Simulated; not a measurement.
# CsScS2, a composed functional: a self-consistent calculation at fixed positions

Program: an electronic-structure code (development build), plane waves with its own PAW datasets. The cell is a known structure type with other elements put in, then strained and with its atoms displaced. It was generated, and needn't be a real material.

## Input

Lengths are in Å, energies in eV and positions fractional. Keys for the starting density, mixing and convergence are left out.

```yaml
crystal:
  lattice:
    - [1.874861, 3.329188, 0.025035]
    - [-1.89374, 3.340087, 0.035359]
    - [-0.014065, -2.154332, 7.54823]
  atoms:
    - { symbol: Cs, position: [0.964412, 0.055159, 0.022069] }
    - { symbol: Sc, position: [0.484985, 0.506559, 0.481738] }
    - { symbol: S, position: [0.27934, 0.252685, 0.680532] }
    - { symbol: S, position: [0.765794, 0.742615, 0.324731] }
kpoints:
  mp_grid: { grid: [6, 6, 3], shift: [0.5, 0.0, 0.5] }
magnetization:
  spin_polarized: false
scf:
  occupations: { method: fermi_dirac }
  lower_state_search: "off"
hamiltonian:
  pseudopotentials: { kind: paw }
  xc: { exchange: { rpbe: 0.42, rpw86: 0.58 }, correlation: lyp }
basis:
  ecutwfc: 420
```

## Result

- Free energy: -9683.8558 eV per cell, -2420.9640 eV per atom (its zero depends on the PAW datasets)
- Energy extrapolated to zero smearing: -9683.8558 eV per cell
- Valence electrons: 32
- k-points at the start of the run: 54
- Spin: not polarised

Electrons near each atom are the smooth valence density's integral over a sphere (radii in Å: Cs 1.40, Sc 1.40, S 1.32). The spheres may overlap, only waves up to 11 Å⁻¹ are summed, and the values aren't ionic charges.

| Atom | Electrons |
|---|---|
| Cs 1 | 6.76 |
| Sc 2 | 9.67 |
| S 3 | 5.42 |
| S 4 | 5.59 |

Long-wave Fourier components of the smooth valence density, as its integral over the cell times exp(-iG·r), in electrons:

| h k l | d, Å | Re | Im |
|---|---|---|---|
| 0 0 1 | 7.567 | -7.20 | -1.99 |
| 0 0 2 | 3.784 | 6.74 | 0.63 |
| 1 1 -1 | 3.290 | 0.03 | 0.09 |
| 0 1 0 | 3.261 | -3.62 | -0.88 |
| 1 0 0 | 3.241 | -3.53 | 0.20 |
| 1 1 0 | 3.215 | 3.95 | 0.71 |
| 0 1 -1 | 3.147 | 4.45 | -1.86 |
| 1 0 -1 | 3.141 | 4.45 | 1.68 |
| 0 1 1 | 2.862 | 13.1 | -0.83 |
| 1 1 -2 | 2.852 | 11.4 | -0.86 |
| 1 0 1 | 2.841 | 13.1 | 0.74 |
| 1 1 1 | 2.711 | -1.77 | -1.79 |
| 1 0 -2 | 2.650 | -0.23 | 1.40 |
| 0 1 -2 | 2.646 | 0.19 | 1.50 |

This state isn't known to be the ground state.
